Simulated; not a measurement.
# CdTiO3, a composed functional: a self-consistent calculation at fixed positions

Program: an electronic-structure code (development build), plane waves with its own PAW datasets. The cell matches entry 1010902 of the Crystallography Open Database, at 1.043 times its volume per atom.

## Input

Lengths are in Å, energies in eV and positions fractional. Keys for the starting density, mixing and convergence are left out.

```yaml
crystal:
  lattice:
    - [3.803065, 0.0, 0.0]
    - [0.0, 3.803065, 0.0]
    - [0.0, 0.0, 3.803065]
  atoms:
    - { symbol: Cd, position: [0.0, 0.0, 0.0] }
    - { symbol: Ti, position: [0.5, 0.5, 0.5] }
    - { symbol: O, position: [0.0, 0.0, 0.5] }
    - { symbol: O, position: [0.5, 0.0, 0.0] }
    - { symbol: O, position: [0.0, 0.5, 0.0] }
kpoints:
  mp_grid: { grid: [3, 3, 3], shift: [0, 0, 0] }
magnetization:
  spin_polarized: false
scf:
  occupations: { method: fermi_dirac }
hamiltonian:
  pseudopotentials: { kind: paw }
  xc:
    exchange: pbe
    correlation: pbe
    exx: { coeff: 0.373, omega: 0.163 }
basis:
  ecutwfc: 420
```

## Result

The hybrid ran on the mesh above. Its free energy and density were then corrected to a 5×5×5 mesh, by adding the change that a PBE run showed between the two meshes.

- Free energy: -12450.5420 eV per cell, -2490.1084 eV per atom (its zero depends on the PAW datasets)
- Valence electrons: 50
- k-points at the start of the run: 4
- Spin: not polarised

Electrons near each atom are the smooth valence density's integral over a sphere (radii in Å: Cd 1.40, Ti 1.40, O 0.95). The spheres may overlap, only waves up to 11 Å⁻¹ are summed, and the values aren't ionic charges.

| Atom | Electrons |
|---|---|
| Cd 1 | 20.64 |
| Ti 2 | 10.04 |
| O 3 | 5.79 |
| O 4 | 5.79 |
| O 5 | 5.79 |

Long-wave Fourier components of the smooth valence density, as the integral over the cell of the density times exp(-iG·r), in electrons:

| h k l | d, Å | Re | Im |
|---|---|---|---|
| 0 0 1 | 3.803 | 12.1 | 0.00 |
| 0 1 0 | 3.803 | 12.1 | 0.00 |
| 1 0 0 | 3.803 | 12.1 | 0.00 |
| 0 1 1 | 2.689 | 14.7 | 0.00 |
| 0 1 -1 | 2.689 | 14.7 | 0.00 |
| 1 0 1 | 2.689 | 14.7 | 0.00 |
| 1 0 -1 | 2.689 | 14.7 | 0.00 |
| 1 1 0 | 2.689 | 14.7 | 0.00 |
| 1 -1 0 | 2.689 | 14.7 | 0.00 |
| 1 1 1 | 2.196 | -5.26 | 0.00 |
| 1 1 -1 | 2.196 | -5.26 | 0.00 |
| 1 -1 1 | 2.196 | -5.26 | 0.00 |
| 1 -1 -1 | 2.196 | -5.26 | 0.00 |
| 0 0 2 | 1.901 | 21.8 | 0.00 |

This state isn't known to be the ground state.
